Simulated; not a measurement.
# ThAu2In, r2SCAN with spin-orbit coupling: a self-consistent calculation at fixed positions

Program: an electronic-structure code (development build), plane waves with its own PAW datasets. The cell is strained, with displaced atoms. It was generated, and needn't be a real material.

## Input

Lengths are in Å, energies in eV and positions fractional. Keys for the starting density, mixing and convergence are left out.

```yaml
crystal:
  lattice:
    - [0.156766, 3.507711, 3.454843]
    - [3.899671, 0.012039, 3.599569]
    - [3.836943, 3.589709, 0.074768]
  atoms:
    - { symbol: Th, position: [0.517101, 0.432192, 0.49121] }
    - { symbol: Au, position: [0.275772, 0.226434, 0.252623] }
    - { symbol: Au, position: [0.725697, 0.767573, 0.795001] }
    - { symbol: In, position: [0.952981, 0.982072, 0.014283] }
kpoints:
  mp_grid: { grid: [5, 4, 4], shift: [0.5, 0.0, 0.5] }
magnetization:
  noncollinear: true
  spin_orbit: true
scf:
  occupations: { method: fermi_dirac }
hamiltonian:
  pseudopotentials: { kind: paw_fr }
  xc: r2scan
basis:
  ecutwfc: 500
```

## Result

- Free energy: -45094.8688 eV per cell, -11273.7172 eV per atom (its zero depends on the PAW datasets)
- Energy extrapolated to zero smearing: -45094.8375 eV per cell
- Valence electrons: 63
- k-points at the start of the run: 40
- Spin: spinor wavefunctions, with every site's spin moment under 0.01 μB

Electrons near each atom are the smooth valence density's integral over a sphere (radii in Å: Th 1.40, Au 1.40, In 1.40). The spheres may overlap, only waves up to 11 Å⁻¹ are summed, and the values aren't ionic charges.

| Atom | Electrons |
|---|---|
| Th 1 | 8.51 |
| Au 2 | 17.96 |
| Au 3 | 17.99 |
| In 4 | 11.47 |

Long-wave Fourier components of the smooth valence density, as its integral over the cell times exp(-iG·r), in electrons:

| h k l | d, Å | Re | Im |
|---|---|---|---|
| 1 1 1 | 4.243 | 0.08 | 1.04 |
| 0 1 0 | 4.232 | 7.52 | -1.55 |
| 0 0 1 | 4.136 | 7.05 | -1.79 |
| 1 0 0 | 4.012 | -1.54 | 3.38 |
| 0 1 1 | 3.784 | -12.7 | 6.38 |
| 1 0 1 | 3.541 | -12.9 | 5.59 |
| 1 1 0 | 3.485 | -13.9 | 4.57 |
| 1 2 1 | 2.644 | 28.0 | 2.40 |
| 1 1 2 | 2.620 | 28.0 | -2.99 |
| 1 -1 0 | 2.552 | 27.5 | -0.56 |
| 0 1 -1 | 2.510 | 27.6 | 5.40 |
| 1 0 -1 | 2.489 | 26.4 | 4.64 |
| 2 1 1 | 2.458 | 26.0 | 1.48 |
| 1 2 2 | 2.302 | 10.2 | -1.27 |

This state isn't known to be the ground state.
